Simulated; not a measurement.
# Sb8Ti4, r2SCAN with spin-orbit coupling: a self-consistent calculation at fixed positions

Program: an electronic-structure code (development build), plane waves with its own PAW datasets. The cell is a known structure type with other elements put in, then strained and with its atoms displaced. It was generated, and needn't be a real material.

## Input

Lengths are in Å, energies in eV and positions fractional. Keys for the starting density, mixing and convergence are left out.

```yaml
crystal:
  lattice:
    - [-5.472817, 0.059911, -0.011196]
    - [2.75533, -0.059506, 9.32529]
    - [2.682812, 4.911933, -0.010044]
  atoms:
    - { symbol: Sb, position: [0.040758, 0.077401, 0.253027] }
    - { symbol: Sb, position: [0.195158, 0.394206, 0.303283] }
    - { symbol: Sb, position: [0.971336, 0.944944, 0.757353] }
    - { symbol: Sb, position: [0.788515, 0.57564, 0.740277] }
    - { symbol: Sb, position: [0.451279, 0.235154, 0.873768] }
    - { symbol: Sb, position: [0.772871, 0.293269, 0.566729] }
    - { symbol: Sb, position: [0.510645, 0.737085, 0.055734] }
    - { symbol: Sb, position: [0.148819, 0.770411, 0.411879] }
    - { symbol: Ti, position: [0.494918, 0.987482, 0.233386] }
    - { symbol: Ti, position: [0.75752, 0.509358, 0.230112] }
    - { symbol: Ti, position: [0.550326, 0.01589, 0.752327] }
    - { symbol: Ti, position: [0.221661, 0.500474, 0.729058] }
kpoints:
  mp_grid: { grid: [4, 2, 4], shift: [0.5, 0.5, 0.5] }
magnetization:
  noncollinear: true
  spin_orbit: true
scf:
  occupations: { method: methfessel_paxton, width: 0.0122 }
hamiltonian:
  pseudopotentials: { kind: paw_fr }
  xc: r2scan
basis:
  ecutwfc: 500
```

## Result

- Free energy: -61922.3676 eV per cell, -5160.1973 eV per atom (its zero depends on the PAW datasets)
- Energy extrapolated to zero smearing: -61922.3676 eV per cell
- Valence electrons: 168
- k-points at the start of the run: 16
- Spin: spinor wavefunctions, with every site's spin moment under 0.01 μB

Electrons near each atom are the smooth valence density's integral over a sphere (radii in Å: Sb 1.40, Ti 1.40). The spheres may overlap, only waves up to 11 Å⁻¹ are summed, and the values aren't ionic charges.

| Atom | Electrons |
|---|---|
| Sb 1 | 13.25 |
| Sb 2 | 13.23 |
| Sb 3 | 13.26 |
| Sb 4 | 13.23 |
| Sb 5 | 13.25 |
| Sb 6 | 13.35 |
| Sb 7 | 13.22 |
| Sb 8 | 13.21 |
| Ti 9 | 10.98 |
| Ti 10 | 11.09 |
| Ti 11 | 11.14 |
| Ti 12 | 11.17 |

Long-wave Fourier components of the smooth valence density, as its integral over the cell times exp(-iG·r), in electrons:

| h k l | d, Å | Re | Im |
|---|---|---|---|
| 0 1 0 | 9.319 | 0.18 | -3.15 |
| 0 0 1 | 4.941 | -4.71 | 3.69 |
| 1 -1 0 | 4.685 | -7.06 | -6.59 |
| 1 0 0 | 4.670 | -1.06 | 1.70 |
| 0 2 0 | 4.660 | 18.5 | 3.05 |
| 1 -1 -1 | 4.597 | 4.63 | 6.99 |
| 1 0 -1 | 4.596 | -10.4 | 7.15 |
| 0 1 -1 | 4.377 | 2.97 | 7.39 |
| 0 1 1 | 4.354 | 9.97 | 3.60 |
| 1 -2 0 | 3.826 | 1.98 | 1.92 |
| 1 1 0 | 3.802 | -3.06 | -1.67 |
| 1 -2 -1 | 3.771 | 1.05 | -9.30 |
| 1 1 -1 | 3.769 | 10.0 | -5.69 |
| 0 2 -1 | 3.401 | -4.71 | -15.2 |

This state isn't known to be the ground state.
